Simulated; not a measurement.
# La2B2F2, PBE: a self-consistent calculation at fixed positions

Program: an electronic-structure code (development build), plane waves with its own PAW datasets. The cell is a known structure type with other elements put in, at an estimated volume. It was generated, and needn't be a real material.

## Input

Lengths are in Å, energies in eV and positions fractional. Keys for the starting density, mixing and convergence are left out.

```yaml
crystal:
  lattice:
    - [4.01524, 0.0, 0.0]
    - [-2.00762, 3.477301, 0.0]
    - [-2.00762, 1.159097, 6.677856]
  atoms:
    - { symbol: La, position: [0.242, 0.758, 0.726] }
    - { symbol: La, position: [0.758, 0.242, 0.274] }
    - { symbol: B, position: [0.37, 0.63, 0.11] }
    - { symbol: B, position: [0.63, 0.37, 0.89] }
    - { symbol: F, position: [0.122, 0.878, 0.366] }
    - { symbol: F, position: [0.878, 0.122, 0.634] }
kpoints:
  mp_grid: { grid: [5, 5, 3], shift: [0.0, 0.0, 0.5] }
magnetization:
  spin_polarized: false
scf:
  occupations: { method: fermi_dirac }
  lower_state_search: "off"
hamiltonian:
  pseudopotentials: { kind: paw }
  xc: pbe
basis:
  ecutwfc: 420
```

## Result

- Free energy: -14429.4900 eV per cell, -2404.9150 eV per atom (its zero depends on the PAW datasets)
- Energy extrapolated to zero smearing: -14429.4867 eV per cell
- Valence electrons: 42
- k-points at the start of the run: 24
- Spin: not polarised

Electrons near each atom are the smooth valence density's integral over a sphere (radii in Å: La 1.40, B 1.15, F 0.96). The spheres may overlap, only waves up to 11 Å⁻¹ are summed, and the values aren't ionic charges.

| Atom | Electrons |
|---|---|
| La 1 | 8.46 |
| La 2 | 8.46 |
| B 3 | 2.54 |
| B 4 | 2.54 |
| F 5 | 6.78 |
| F 6 | 6.78 |

Long-wave Fourier components of the smooth valence density, as its integral over the cell times exp(-iG·r), in electrons:

| h k l | d, Å | Re | Im |
|---|---|---|---|
| 0 0 1 | 6.678 | -7.28 | 0.00 |
| 1 -1 -1 | 3.426 | 6.42 | 0.00 |
| 1 0 0 | 3.426 | 6.42 | 0.00 |
| 0 1 0 | 3.426 | 6.42 | 0.00 |
| 0 0 2 | 3.339 | -9.92 | 0.00 |
| 1 0 -1 | 3.285 | -9.08 | 0.00 |
| 1 -1 0 | 3.285 | -9.08 | 0.00 |
| 0 1 1 | 3.285 | -9.08 | 0.00 |
| 1 0 1 | 2.856 | -5.82 | 0.00 |
| 0 1 -1 | 2.856 | -5.82 | 0.00 |
| 1 -1 -2 | 2.856 | -5.82 | 0.00 |
| 1 -1 1 | 2.626 | -4.77 | 0.00 |
| 0 1 2 | 2.626 | -4.77 | 0.00 |
| 1 0 -2 | 2.626 | -4.77 | 0.00 |

This state isn't known to be the ground state.
